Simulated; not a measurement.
# Cs4Si2P4, PBEsol with spin-orbit coupling: a self-consistent calculation at fixed positions

Program: an electronic-structure code (development build), plane waves with its own PAW datasets. The cell is strained, with displaced atoms. It was generated, and needn't be a real material.

## Input

Lengths are in Å, energies in eV and positions fractional. Keys for the starting density, mixing and convergence are left out.

```yaml
crystal:
  lattice:
    - [0.001508, -0.038729, 6.30199]
    - [7.285301, -3.857296, 3.176035]
    - [7.2928, 3.874348, -3.172597]
  atoms:
    - { symbol: Cs, position: [0.332544, 0.010487, 0.69188] }
    - { symbol: Cs, position: [0.656332, 0.974778, 0.306919] }
    - { symbol: Cs, position: [0.169972, 0.691963, 0.016457] }
    - { symbol: Cs, position: [0.856931, 0.303629, 0.002454] }
    - { symbol: Si, position: [0.257635, 0.495536, 0.506932] }
    - { symbol: Si, position: [0.747469, 0.49927, 0.505985] }
    - { symbol: P, position: [0.345609, 0.735605, 0.442562] }
    - { symbol: P, position: [0.658169, 0.277318, 0.566825] }
    - { symbol: P, position: [0.156129, 0.423499, 0.744495] }
    - { symbol: P, position: [0.837179, 0.563361, 0.247314] }
kpoints:
  mp_grid: { grid: [4, 3, 3], shift: [0.5, 0.5, 0.0] }
magnetization:
  noncollinear: true
  spin_orbit: true
scf:
  occupations: { method: fermi_dirac }
hamiltonian:
  pseudopotentials: { kind: paw_fr }
  xc: pbesol
basis:
  ecutwfc: 420
```

## Result

- Free energy: -26567.6473 eV per cell, -2656.7647 eV per atom (its zero depends on the PAW datasets)
- Energy extrapolated to zero smearing: -26567.6466 eV per cell
- Valence electrons: 64
- k-points at the start of the run: 18
- Spin: spinor wavefunctions, with every site's spin moment under 0.01 μB

Electrons near each atom are the smooth valence density's integral over a sphere (radii in Å: Cs 1.40, Si 1.40, P 1.39). The spheres may overlap, only waves up to 11 Å⁻¹ are summed, and the values aren't ionic charges.

| Atom | Electrons |
|---|---|
| Cs 1 | 6.68 |
| Cs 2 | 6.68 |
| Cs 3 | 6.68 |
| Cs 4 | 6.68 |
| Si 5 | 3.47 |
| Si 6 | 3.59 |
| P 7 | 4.52 |
| P 8 | 4.65 |
| P 9 | 4.49 |
| P 10 | 4.36 |

Long-wave Fourier components of the smooth valence density, as its integral over the cell times exp(-iG·r), in electrons:

| h k l | d, Å | Re | Im |
|---|---|---|---|
| 0 1 1 | 7.289 | 6.67 | -0.17 |
| 0 0 1 | 6.810 | -5.14 | -0.39 |
| 0 1 0 | 6.797 | -5.95 | 0.22 |
| 1 1 0 | 5.785 | 0.20 | -2.01 |
| 1 0 -1 | 5.783 | -0.24 | -0.26 |
| 1 1 -1 | 4.904 | -0.52 | -0.28 |
| 1 0 0 | 4.846 | 0.04 | -0.61 |
| 0 1 2 | 4.113 | -13.3 | 1.06 |
| 0 2 1 | 4.104 | -12.4 | -0.89 |
| 1 0 -2 | 4.071 | 5.79 | 0.28 |
| 1 2 0 | 4.067 | -7.85 | 0.08 |
| 1 1 1 | 4.039 | 5.56 | 0.22 |
| 1 -1 -1 | 4.032 | -7.12 | 0.36 |
| 1 2 1 | 3.849 | 0.72 | 2.10 |

This state isn't known to be the ground state.
